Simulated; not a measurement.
# Gd4Al8Si8Co, a composed functional: a self-consistent calculation at fixed positions

Program: an electronic-structure code (development build), plane waves with its own PAW datasets. The cell is a crystal's, with a point defect. It was generated, and needn't be a real material.

## Input

Lengths are in Å, energies in eV and positions fractional. Keys for the starting density, mixing and convergence are left out.

```yaml
crystal:
  lattice:
    - [2.121045, 3.704893, -6.738473]
    - [-4.174769, 7.382702, 0.006434]
    - [2.10664, 3.708359, 6.735824]
  atoms:
    - { symbol: Gd, position: [0.013384, 0.996881, 0.005151], spin: 7.0 }
    - { symbol: Gd, position: [0.991911, 0.50956, 0.980271], spin: 7.0 }
    - { symbol: Gd, position: [0.480731, 0.005522, 0.485415], spin: -7.0 }
    - { symbol: Gd, position: [0.506899, 0.505684, 0.516203], spin: 7.0 }
    - { symbol: Al, position: [0.36576, 0.167718, 0.996264] }
    - { symbol: Al, position: [0.334787, 0.676989, 0.981129] }
    - { symbol: Al, position: [0.850173, 0.171581, 0.49591] }
    - { symbol: Al, position: [0.853149, 0.674773, 0.447527] }
    - { symbol: Al, position: [0.147791, 0.333538, 0.49496] }
    - { symbol: Al, position: [0.1298, 0.847917, 0.476419] }
    - { symbol: Al, position: [0.658349, 0.328038, 0.0072] }
    - { symbol: Al, position: [0.646446, 0.840762, 0.014332] }
    - { symbol: Si, position: [0.035849, 0.155352, 0.308532] }
    - { symbol: Si, position: [0.046394, 0.662465, 0.304721] }
    - { symbol: Si, position: [0.534728, 0.154884, 0.791681] }
    - { symbol: Si, position: [0.522026, 0.669188, 0.774707] }
    - { symbol: Si, position: [0.48637, 0.322494, 0.210562] }
    - { symbol: Si, position: [0.465542, 0.815491, 0.197269] }
    - { symbol: Si, position: [0.964262, 0.333502, 0.699315] }
    - { symbol: Si, position: [0.952252, 0.831213, 0.7063] }
    - { symbol: Co, position: [0.802987, 0.444861, 0.303782], spin: 3.0 }
kpoints:
  mp_grid: { grid: [3, 3, 3], shift: [0.5, 0.0, 0.5] }
magnetization:
  spin_polarized: true
scf:
  occupations: { method: cold, width: 0.0659 }
hamiltonian:
  pseudopotentials: { kind: paw }
  xc: { exchange: { slater: 0.33, b88: 0.67 }, correlation: pbe }
basis:
  ecutwfc: 420
```

## Result

- Free energy: -51352.4820 eV per cell, -2445.3563 eV per atom (its zero depends on the PAW datasets)
- Energy extrapolated to zero smearing: -51352.4802 eV per cell
- Valence electrons: 145
- k-points at the start of the run: 14
- Spin: collinear
- Total spin moment of the cell: about 14.0 μB

Electrons near each atom are the smooth valence density's integral over a sphere (radii in Å: Gd 1.40, Al 1.40, Si 1.40, Co 1.39). The spheres may overlap, only waves up to 11 Å⁻¹ are summed, and the values aren't ionic charges. The spin moments are the program's own, from other spheres that don't overlap.

| Atom | Electrons | Spin moment, μB |
|---|---|---|
| Gd 1 | 15.73 | 6.92 |
| Gd 2 | 15.70 | 6.91 |
| Gd 3 | 15.73 | -6.91 |
| Gd 4 | 15.75 | 6.89 |
| Al 5 | 2.10 | 0.00 |
| Al 6 | 2.14 | 0.00 |
| Al 7 | 2.43 | 0.00 |
| Al 8 | 2.29 | 0.00 |
| Al 9 | 2.37 | 0.00 |
| Al 10 | 2.25 | 0.00 |
| Al 11 | 2.14 | 0.00 |
| Al 12 | 2.17 | 0.00 |
| Si 13 | 3.60 | -0.01 |
| Si 14 | 3.59 | -0.01 |
| Si 15 | 3.45 | -0.01 |
| Si 16 | 3.38 | 0.00 |
| Si 17 | 3.43 | 0.00 |
| Si 18 | 3.52 | -0.01 |
| Si 19 | 3.45 | -0.02 |
| Si 20 | 3.37 | -0.01 |
| Co 21 | 16.87 | -0.03 |

Long-wave Fourier components of the smooth valence density, as its integral over the cell times exp(-iG·r), in electrons:

| h k l | d, Å | Re | Im |
|---|---|---|---|
| 0 1 0 | 7.284 | -14.4 | -3.98 |
| 1 0 -1 | 6.737 | 33.9 | 0.07 |
| 0 1 1 | 6.486 | 0.56 | 12.1 |
| 1 1 0 | 6.483 | 0.81 | -18.9 |
| 1 0 0 | 6.443 | 5.34 | 13.6 |
| 0 0 1 | 6.434 | -6.09 | -14.2 |
| 1 -1 -1 | 4.951 | 14.2 | -6.35 |
| 1 1 -1 | 4.941 | 14.1 | 6.90 |
| 1 1 1 | 4.267 | -13.7 | 6.54 |
| 0 2 1 | 4.046 | 4.91 | -10.4 |
| 1 2 0 | 4.043 | -5.06 | 13.0 |
| 1 -1 0 | 4.013 | -9.42 | -15.8 |
| 0 1 -1 | 4.008 | 9.35 | -5.51 |
| 1 -1 -2 | 3.840 | -1.53 | 18.1 |

This state isn't known to be the ground state.
